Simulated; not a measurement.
# Te2Ag3Pb, a composed functional: a self-consistent calculation at fixed positions

Program: an electronic-structure code (development build), plane waves with its own PAW datasets. The cell is a known structure type with other elements put in, at an estimated volume. It was generated, and needn't be a real material.

## Input

Lengths are in Å, energies in eV and positions fractional. Keys for the starting density, mixing and convergence are left out.

```yaml
crystal:
  lattice:
    - [4.608262, 0.0, 0.0]
    - [2.304131, -7.738875, 0.0]
    - [0.0, 0.0, -4.76855]
  atoms:
    - { symbol: Te, position: [0.127, 0.746, 0.5] }
    - { symbol: Te, position: [0.873, 0.254, 0.5] }
    - { symbol: Ag, position: [0.5, 0.0, 0.5] }
    - { symbol: Pb, position: [0.0, 0.0, 0.0] }
    - { symbol: Ag, position: [0.315, 0.37, 0.0] }
    - { symbol: Ag, position: [0.685, 0.63, 0.0] }
kpoints:
  mp_grid: { grid: [4, 3, 4], shift: [0.5, 0.0, 0.0] }
magnetization:
  spin_polarized: false
scf:
  occupations: { method: fermi_dirac, width: 0.1345 }
  lower_state_search: "off"
hamiltonian:
  pseudopotentials: { kind: paw }
  xc: { exchange: slater, correlation: lda }
basis:
  ecutwfc: 420
```

## Result

- Free energy: -47628.6767 eV per cell, -7938.1128 eV per atom (its zero depends on the PAW datasets)
- Energy extrapolated to zero smearing: -47628.5995 eV per cell
- Valence electrons: 103
- k-points at the start of the run: 18
- Spin: not polarised

Electrons near each atom are the smooth valence density's integral over a sphere (radii in Å: Te 1.40, Ag 1.40, Pb 1.40). The spheres may overlap, only waves up to 11 Å⁻¹ are summed, and the values aren't ionic charges.

| Atom | Electrons |
|---|---|
| Te 1 | 14.01 |
| Te 2 | 14.01 |
| Ag 3 | 17.92 |
| Pb 4 | 11.98 |
| Ag 5 | 17.79 |
| Ag 6 | 17.79 |

Long-wave Fourier components of the smooth valence density, as its integral over the cell times exp(-iG·r), in electrons:

| h k l | d, Å | Re | Im |
|---|---|---|---|
| 0 1 0 | 7.739 | 5.15 | 0.00 |
| 0 0 1 | 4.769 | 1.17 | 0.00 |
| 1 0 0 | 4.417 | -0.70 | 0.00 |
| 1 1 0 | 4.417 | -0.70 | 0.00 |
| 0 1 1 | 4.060 | -25.3 | 0.00 |
| 0 1 -1 | 4.060 | -25.3 | 0.00 |
| 0 2 0 | 3.869 | -0.45 | 0.00 |
| 1 2 0 | 3.437 | 5.31 | 0.00 |
| 1 -1 0 | 3.437 | 5.31 | 0.00 |
| 1 0 1 | 3.240 | -3.18 | 0.00 |
| 1 0 -1 | 3.240 | -3.18 | 0.00 |
| 1 1 1 | 3.240 | -3.18 | 0.00 |
| 1 1 -1 | 3.240 | -3.18 | 0.00 |
| 0 2 1 | 3.005 | 11.9 | 0.00 |

This state isn't known to be the ground state.
